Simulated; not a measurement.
# PdCl, PBE: a self-consistent calculation at fixed positions

Program: an electronic-structure code (development build), plane waves with its own PAW datasets. The cell is a known structure type with other elements put in, at an estimated volume. It was generated, and needn't be a real material.

## Input

Lengths are in Å, energies in eV and positions fractional. Keys for the starting density, mixing and convergence are left out.

```yaml
crystal:
  lattice:
    - [0.0, 2.631031, 2.631031]
    - [2.631031, 0.0, 2.631031]
    - [2.631031, 2.631031, 0.0]
  atoms:
    - { symbol: Pd, position: [0.0, 0.0, 0.0] }
    - { symbol: Cl, position: [0.5, 0.5, 0.5] }
kpoints:
  mp_grid: { grid: [6, 6, 6], shift: [0.0, 0.0, 0.0] }
magnetization:
  spin_polarized: false
scf:
  occupations: { method: fermi_dirac }
  lower_state_search: "off"
hamiltonian:
  pseudopotentials: { kind: paw }
  xc: pbe
basis:
  ecutwfc: 420
```

## Result

- Free energy: -8052.2957 eV per cell, -4026.1478 eV per atom (its zero depends on the PAW datasets)
- Energy extrapolated to zero smearing: -8052.2570 eV per cell
- Valence electrons: 25
- k-points at the start of the run: 16
- Spin: not polarised

Electrons near each atom are the smooth valence density's integral over a sphere (radii in Å: Pd 1.40, Cl 1.28). The spheres may overlap, only waves up to 11 Å⁻¹ are summed, and the values aren't ionic charges.

| Atom | Electrons |
|---|---|
| Pd 1 | 17.05 |
| Cl 2 | 6.22 |

Long-wave Fourier components of the smooth valence density, as its integral over the cell times exp(-iG·r), in electrons:

| h k l | d, Å | Re | Im |
|---|---|---|---|
| 0 0 1 | 3.038 | 8.28 | 0.00 |
| 0 1 0 | 3.038 | 8.28 | 0.00 |
| 1 0 0 | 3.038 | 8.28 | 0.00 |
| 1 1 1 | 3.038 | 8.28 | 0.00 |
| 0 1 1 | 2.631 | 13.2 | 0.00 |
| 1 0 1 | 2.631 | 13.2 | 0.00 |
| 1 1 0 | 2.631 | 13.2 | 0.00 |
| 0 1 -1 | 1.860 | 7.71 | 0.00 |
| 1 0 -1 | 1.860 | 7.71 | 0.00 |
| 1 1 2 | 1.860 | 7.71 | 0.00 |
| 1 2 1 | 1.860 | 7.71 | 0.00 |
| 1 -1 0 | 1.860 | 7.71 | 0.00 |
| 2 1 1 | 1.860 | 7.71 | 0.00 |
| 0 1 2 | 1.587 | 4.46 | 0.00 |

This state isn't known to be the ground state.
